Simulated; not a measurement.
# Ce2In6EuIrAl4Si2, a composed functional: a self-consistent calculation at fixed positions

Program: an electronic-structure code (development build), plane waves with its own PAW datasets. The cell is a stack of two films. It was generated, and needn't be a real material.

## Input

Lengths are in Å, energies in eV and positions fractional. Keys for the starting density, mixing and convergence are left out.

```yaml
crystal:
  lattice:
    - [4.303438, -0.001267, 0.005739]
    - [0.001267, -4.346598, 0.000909]
    - [0.023756, -0.003762, 17.848464]
  atoms:
    - { symbol: Ce, position: [0.442764, 0.801315, 0.072288] }
    - { symbol: Ce, position: [0.444327, 0.798163, 0.358315] }
    - { symbol: In, position: [0.474929, 0.304194, 0.210975] }
    - { symbol: In, position: [0.458343, 0.309105, 0.496783] }
    - { symbol: In, position: [0.961933, 0.294547, 0.072197] }
    - { symbol: In, position: [0.943838, 0.280114, 0.353808] }
    - { symbol: In, position: [0.969597, 0.801697, 0.215172] }
    - { symbol: In, position: [0.956667, 0.803281, 0.498893] }
    - { symbol: Eu, position: [0.807398, 0.415939, 0.823663] }
    - { symbol: Ir, position: [0.786828, 0.421402, 0.624796] }
    - { symbol: Al, position: [0.303859, 0.427485, 0.691146] }
    - { symbol: Al, position: [0.797046, 0.910085, 0.685148] }
    - { symbol: Al, position: [0.296737, 0.44259, 0.954432] }
    - { symbol: Al, position: [0.80023, 0.930458, 0.960112] }
    - { symbol: Si, position: [0.293116, 0.928905, 0.763845] }
    - { symbol: Si, position: [0.308953, 0.947824, 0.881601] }
kpoints:
  mp_grid: { grid: [4, 4, 1], shift: [0.5, 0.0, 0.0] }
magnetization:
  spin_polarized: false
scf:
  occupations: { method: fermi_dirac }
  lower_state_search: "off"
hamiltonian:
  pseudopotentials: { kind: paw }
  xc:
    exchange: { pbe: { weight: 1.0, kappa: 0.571, mu: 0.2572 } }
    correlation: pbe
basis:
  ecutwfc: 420
```

## Result

- Free energy: -71139.1832 eV per cell, -4446.1989 eV per atom (its zero depends on the PAW datasets)
- Energy extrapolated to zero smearing: -71138.5573 eV per cell
- Valence electrons: 156
- k-points at the start of the run: 8
- Spin: not polarised

Electrons near each atom are the smooth valence density's integral over a sphere (radii in Å: Ce 1.40, In 1.40, Eu 1.40, Ir 1.40, Al 1.40, Si 1.40). The spheres may overlap, only waves up to 11 Å⁻¹ are summed, and the values aren't ionic charges.

| Atom | Electrons |
|---|---|
| Ce 1 | 9.63 |
| Ce 2 | 9.45 |
| In 3 | 11.53 |
| In 4 | 11.52 |
| In 5 | 11.74 |
| In 6 | 11.62 |
| In 7 | 11.54 |
| In 8 | 11.48 |
| Eu 9 | 14.83 |
| Ir 10 | 16.16 |
| Al 11 | 2.42 |
| Al 12 | 2.42 |
| Al 13 | 2.33 |
| Al 14 | 2.34 |
| Si 15 | 3.74 |
| Si 16 | 3.73 |

Long-wave Fourier components of the smooth valence density, as its integral over the cell times exp(-iG·r), in electrons:

| h k l | d, Å | Re | Im |
|---|---|---|---|
| 0 0 1 | 17.848 | -10.7 | -15.0 |
| 0 0 2 | 8.924 | -0.64 | -6.34 |
| 0 0 3 | 5.949 | -13.3 | -3.45 |
| 0 0 4 | 4.462 | -3.60 | -15.4 |
| 0 1 0 | 4.347 | -18.9 | -15.4 |
| 1 0 0 | 4.303 | 10.8 | 21.2 |
| 0 1 1 | 4.224 | 9.63 | -13.2 |
| 0 1 -1 | 4.223 | -0.58 | 15.4 |
| 1 0 1 | 4.186 | -14.6 | -4.37 |
| 1 0 -1 | 4.181 | 14.9 | -7.88 |
| 0 1 2 | 3.908 | 2.79 | 7.79 |
| 0 1 -2 | 3.907 | 5.49 | -3.32 |
| 1 0 2 | 3.880 | 3.16 | -5.37 |
| 1 0 -2 | 3.872 | -6.09 | -5.58 |

This state isn't known to be the ground state.
